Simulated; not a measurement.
# Cu2O4Mo2, r2SCAN: a self-consistent calculation at fixed positions

Program: an electronic-structure code (development build), plane waves with its own PAW datasets. The cell is a known structure type with other elements put in, at an estimated volume. It was generated, and needn't be a real material.

## Input

Lengths are in Å, energies in eV and positions fractional. Keys for the starting density, mixing and convergence are left out.

```yaml
crystal:
  lattice:
    - [3.07293451, 0.0, 0.0]
    - [-1.53646675, 2.66123949, 0.0]
    - [0.0, 0.0, 11.77923689]
  atoms:
    - { symbol: Cu, position: [0.3333, 0.6667, 0.25] }
    - { symbol: Cu, position: [0.6666, 0.3333, 0.75] }
    - { symbol: O, position: [0.3333, 0.6667, 0.0881] }
    - { symbol: O, position: [0.6666, 0.3333, 0.5881] }
    - { symbol: O, position: [0.3333, 0.6667, 0.4119] }
    - { symbol: O, position: [0.6667, 0.3334, 0.9119] }
    - { symbol: Mo, position: [0.0, 0.0, 0.0] }
    - { symbol: Mo, position: [0.0, 0.0, 0.5] }
kpoints:
  mp_grid: { grid: [7, 7, 2], shift: [0.0, 0.0, 0.0] }
magnetization:
  spin_polarized: false
scf:
  occupations: { method: fermi_dirac }
  lower_state_search: "off"
hamiltonian:
  pseudopotentials: { kind: paw }
  xc: r2scan
basis:
  ecutwfc: 500
```

## Result

- Free energy: -25469.7815 eV per cell, -3183.7227 eV per atom (its zero depends on the PAW datasets)
- Energy extrapolated to zero smearing: -25469.7023 eV per cell
- Valence electrons: 90
- k-points at the start of the run: 50
- Spin: not polarised

Electrons near each atom are the smooth valence density's integral over a sphere (radii in Å: Cu 1.40, O 0.95, Mo 1.40). The spheres may overlap, only waves up to 11 Å⁻¹ are summed, and the values aren't ionic charges.

| Atom | Electrons |
|---|---|
| Cu 1 | 18.69 |
| Cu 2 | 18.69 |
| O 3 | 5.84 |
| O 4 | 5.84 |
| O 5 | 5.84 |
| O 6 | 5.84 |
| Mo 7 | 13.09 |
| Mo 8 | 13.09 |

Long-wave Fourier components of the smooth valence density, as its integral over the cell times exp(-iG·r), in electrons:

| h k l | d, Å | Re | Im |
|---|---|---|---|
| 0 0 2 | 5.890 | -1.84 | 0.00 |
| 0 0 4 | 2.945 | 33.3 | 0.00 |
| 1 0 0 | 2.661 | -8.39 | -0.01 |
| 0 1 0 | 2.661 | -8.38 | 0.00 |
| 1 -1 0 | 2.661 | -8.39 | -0.01 |
| 1 0 1 | 2.596 | -30.7 | -0.01 |
| 1 0 -1 | 2.596 | 30.7 | 0.01 |
| 0 1 1 | 2.596 | 30.7 | 0.00 |
| 0 1 -1 | 2.596 | -30.7 | 0.00 |
| 1 -1 1 | 2.596 | 30.7 | 0.01 |
| 1 -1 -1 | 2.596 | -30.7 | -0.01 |
| 1 0 2 | 2.425 | 21.6 | 0.01 |
| 1 0 -2 | 2.425 | 21.6 | 0.00 |
| 0 1 2 | 2.425 | 21.6 | 0.00 |

This state isn't known to be the ground state.
